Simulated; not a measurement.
# Y2I2O2, PBE: a self-consistent calculation at fixed positions

Program: an electronic-structure code (development build), plane waves with its own PAW datasets. The cell is a known structure type with other elements put in, then strained and with its atoms displaced. It was generated, and needn't be a real material.

## Input

Lengths are in Å, energies in eV and positions fractional. Keys for the starting density, mixing and convergence are left out.

```yaml
crystal:
  lattice:
    - [3.812599, 0.102918, 0.00517]
    - [0.102918, 4.14175, -0.050484]
    - [0.012312, -0.120226, 9.169205]
  atoms:
    - { symbol: "Y", position: [0.756545, 0.756971, 0.3594] }
    - { symbol: "Y", position: [0.306038, 0.2926, 0.625276] }
    - { symbol: I, position: [0.314832, 0.293586, 0.188169] }
    - { symbol: I, position: [0.746629, 0.729605, 0.805806] }
    - { symbol: O, position: [0.750576, 0.24205, 0.507119] }
    - { symbol: O, position: [0.273986, 0.759129, 0.501768] }
kpoints:
  mp_grid: { grid: [5, 4, 2], shift: [0.5, 0.0, 0.5] }
magnetization:
  spin_polarized: false
scf:
  occupations: { method: fermi_dirac }
  lower_state_search: "off"
hamiltonian:
  pseudopotentials: { kind: paw }
  xc: pbe
basis:
  ecutwfc: 420
```

## Result

- Free energy: -23868.2302 eV per cell, -3978.0384 eV per atom (its zero depends on the PAW datasets)
- Energy extrapolated to zero smearing: -23868.2302 eV per cell
- Valence electrons: 68
- k-points at the start of the run: 20
- Spin: not polarised

Electrons near each atom are the smooth valence density's integral over a sphere (radii in Å: Y 1.40, I 1.40, O 0.95). The spheres may overlap, only waves up to 11 Å⁻¹ are summed, and the values aren't ionic charges.

| Atom | Electrons |
|---|---|
| Y 1 | 8.84 |
| Y 2 | 9.08 |
| I 3 | 15.19 |
| I 4 | 15.20 |
| O 5 | 5.72 |
| O 6 | 5.68 |

Long-wave Fourier components of the smooth valence density, as the integral over the cell of the density times exp(-iG·r), in electrons:

| h k l | d, Å | Re | Im |
|---|---|---|---|
| 0 0 1 | 9.167 | -13.5 | -0.01 |
| 0 0 2 | 4.583 | -10.1 | -1.46 |
| 0 1 0 | 4.136 | -6.11 | 0.60 |
| 1 0 0 | 3.809 | -7.87 | 1.44 |
| 0 1 -1 | 3.807 | 11.1 | -0.08 |
| 0 1 1 | 3.735 | -13.5 | 0.18 |
| 1 0 1 | 3.522 | -11.7 | 2.40 |
| 1 0 -1 | 3.513 | 12.2 | -2.20 |
| 0 1 -2 | 3.110 | 28.3 | -4.55 |
| 0 0 3 | 3.056 | -18.9 | 1.02 |
| 0 1 2 | 3.033 | -20.6 | 0.98 |
| 1 0 2 | 2.935 | -20.0 | 2.58 |
| 1 0 -2 | 2.924 | 24.5 | -6.61 |
| 1 1 0 | 2.877 | -17.4 | 7.31 |

This state isn't known to be the ground state.
